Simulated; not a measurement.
# Tb2Si4Rh4, PBE: a self-consistent calculation at fixed positions

Program: an electronic-structure code (development build), plane waves with its own PAW datasets. The cell is a crystal's, with a point defect. It was generated, and needn't be a real material.

## Input

Lengths are in Å, energies in eV and positions fractional. Keys for the starting density, mixing and convergence are left out.

```yaml
crystal:
  lattice:
    - [-0.038004, 8.069137, -0.124828]
    - [4.185729, -0.019002, -0.082255]
    - [2.184907, 2.084833, -4.997277]
  atoms:
    - { symbol: Tb, position: [0.99313, 0.988036, 0.005804] }
    - { symbol: Tb, position: [0.495151, 0.005772, 0.996124] }
    - { symbol: Si, position: [0.373716, 0.264349, 0.501364] }
    - { symbol: Rh, position: [0.877837, 0.253613, 0.502077] }
    - { symbol: Rh, position: [0.128091, 0.739471, 0.498381] }
    - { symbol: Rh, position: [0.622453, 0.757791, 0.505184] }
    - { symbol: Si, position: [0.185939, 0.384224, 0.243504] }
    - { symbol: Si, position: [0.690821, 0.383291, 0.238435] }
    - { symbol: Si, position: [0.312598, 0.628094, 0.766881] }
    - { symbol: Rh, position: [0.816422, 0.628948, 0.753] }
kpoints:
  mp_grid: { grid: [3, 5, 4], shift: [0.5, 0.5, 0.5] }
magnetization:
  spin_polarized: false
scf:
  occupations: { method: fermi_dirac }
  lower_state_search: "off"
hamiltonian:
  pseudopotentials: { kind: paw }
  xc: pbe
basis:
  ecutwfc: 420
```

## Result

- Free energy: -48037.9049 eV per cell, -4803.7905 eV per atom (its zero depends on the PAW datasets)
- Energy extrapolated to zero smearing: -48037.0464 eV per cell
- Valence electrons: 122
- k-points at the start of the run: 30
- Spin: not polarised

Electrons near each atom are the smooth valence density's integral over a sphere (radii in Å: Tb 1.40, Si 1.40, Rh 1.40). The spheres may overlap, only waves up to 11 Å⁻¹ are summed, and the values aren't ionic charges.

| Atom | Electrons |
|---|---|
| Tb 1 | 16.88 |
| Tb 2 | 16.89 |
| Si 3 | 3.54 |
| Rh 4 | 16.61 |
| Rh 5 | 16.59 |
| Rh 6 | 16.57 |
| Si 7 | 3.87 |
| Si 8 | 3.78 |
| Si 9 | 3.80 |
| Rh 10 | 16.76 |

Long-wave Fourier components of the smooth valence density, as its integral over the cell times exp(-iG·r), in electrons:

| h k l | d, Å | Re | Im |
|---|---|---|---|
| 1 0 0 | 7.383 | 13.8 | 19.7 |
| 1 0 1 | 5.170 | -19.5 | -4.01 |
| 0 0 1 | 4.920 | -13.4 | 12.0 |
| 0 1 1 | 3.907 | 14.5 | -17.6 |
| 0 1 0 | 3.795 | 13.8 | 19.4 |
| 2 0 1 | 3.773 | 13.3 | 5.75 |
| 2 0 0 | 3.691 | 15.0 | -0.80 |
| 1 1 1 | 3.668 | -2.66 | -2.38 |
| 1 -1 0 | 3.649 | -4.81 | -2.16 |
| 1 0 -1 | 3.494 | 2.71 | -9.73 |
| 1 -1 -1 | 3.272 | -0.53 | -13.2 |
| 1 1 0 | 3.154 | -3.28 | -8.56 |
| 2 -1 0 | 2.918 | 3.78 | 1.37 |
| 2 1 1 | 2.889 | 3.55 | 1.83 |

This state isn't known to be the ground state.
